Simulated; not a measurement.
# Ca2Pd4O8, PBE: a self-consistent calculation at fixed positions

Program: an electronic-structure code (development build), plane waves with its own PAW datasets. The cell is a known structure type with other elements put in, then strained and with its atoms displaced. It was generated, and needn't be a real material.

## Input

Lengths are in Å, energies in eV and positions fractional. Keys for the starting density, mixing and convergence are left out.

```yaml
crystal:
  lattice:
    - [-0.033706, 5.814373, -0.004751]
    - [5.802308, -0.033706, 0.013788]
    - [2.872736, 2.894319, -4.883901]
  atoms:
    - { symbol: Ca, position: [0.382468, 0.121334, 0.759181] }
    - { symbol: Ca, position: [0.64668, 0.872374, 0.237329] }
    - { symbol: Pd, position: [0.502764, 0.47964, 0.018572] }
    - { symbol: Pd, position: [0.994025, 0.490367, 0.499685] }
    - { symbol: Pd, position: [0.003326, 0.476428, 0.005872] }
    - { symbol: Pd, position: [0.994692, 0.983309, 0.496546] }
    - { symbol: O, position: [0.370376, 0.478295, 0.35715] }
    - { symbol: O, position: [0.928935, 0.274727, 0.881689] }
    - { symbol: O, position: [0.779478, 0.168854, 0.351705] }
    - { symbol: O, position: [0.677897, 0.88444, 0.847435] }
    - { symbol: O, position: [0.631653, 0.528134, 0.661836] }
    - { symbol: O, position: [0.011469, 0.711094, 0.142798] }
    - { symbol: O, position: [0.228505, 0.839047, 0.630434] }
    - { symbol: O, position: [0.319376, 0.118997, 0.150021] }
kpoints:
  mp_grid: { grid: [4, 4, 4], shift: [0.0, 0.0, 0.0] }
magnetization:
  spin_polarized: false
scf:
  occupations: { method: fermi_dirac }
  lower_state_search: "off"
hamiltonian:
  pseudopotentials: { kind: paw }
  xc: pbe
basis:
  ecutwfc: 420
```

## Result

- Free energy: -36059.9775 eV per cell, -2575.7127 eV per atom (its zero depends on the PAW datasets)
- Energy extrapolated to zero smearing: -36059.7663 eV per cell
- Valence electrons: 140
- k-points at the start of the run: 36
- Spin: not polarised

Electrons near each atom are the smooth valence density's integral over a sphere (radii in Å: Ca 1.40, Pd 1.40, O 0.95). The spheres may overlap, only waves up to 11 Å⁻¹ are summed, and the values aren't ionic charges.

| Atom | Electrons |
|---|---|
| Ca 1 | 8.56 |
| Ca 2 | 8.68 |
| Pd 3 | 17.79 |
| Pd 4 | 17.70 |
| Pd 5 | 18.06 |
| Pd 6 | 17.94 |
| O 7 | 5.68 |
| O 8 | 5.73 |
| O 9 | 5.72 |
| O 10 | 5.65 |
| O 11 | 5.69 |
| O 12 | 5.69 |
| O 13 | 5.62 |
| O 14 | 5.70 |

Long-wave Fourier components of the smooth valence density, as its integral over the cell times exp(-iG·r), in electrons:

| h k l | d, Å | Re | Im |
|---|---|---|---|
| 1 0 1 | 5.001 | -19.9 | -0.36 |
| 0 1 0 | 5.000 | -18.1 | -3.27 |
| 1 0 0 | 4.994 | 19.5 | 3.90 |
| 0 1 1 | 4.979 | -19.1 | -3.33 |
| 0 0 1 | 4.888 | 1.43 | -3.17 |
| 1 -1 0 | 4.131 | -0.78 | -0.87 |
| 1 1 1 | 4.083 | -0.61 | -1.24 |
| 1 -1 1 | 3.162 | 6.73 | -1.75 |
| 1 -1 -1 | 3.148 | -8.32 | 3.63 |
| 1 1 0 | 3.137 | -6.07 | 0.75 |
| 1 1 2 | 3.130 | 6.34 | -0.06 |
| 2 0 1 | 2.907 | 7.87 | -2.38 |
| 0 2 1 | 2.901 | -9.16 | 1.32 |
| 0 1 -1 | 2.847 | -18.5 | -6.06 |

This state isn't known to be the ground state.
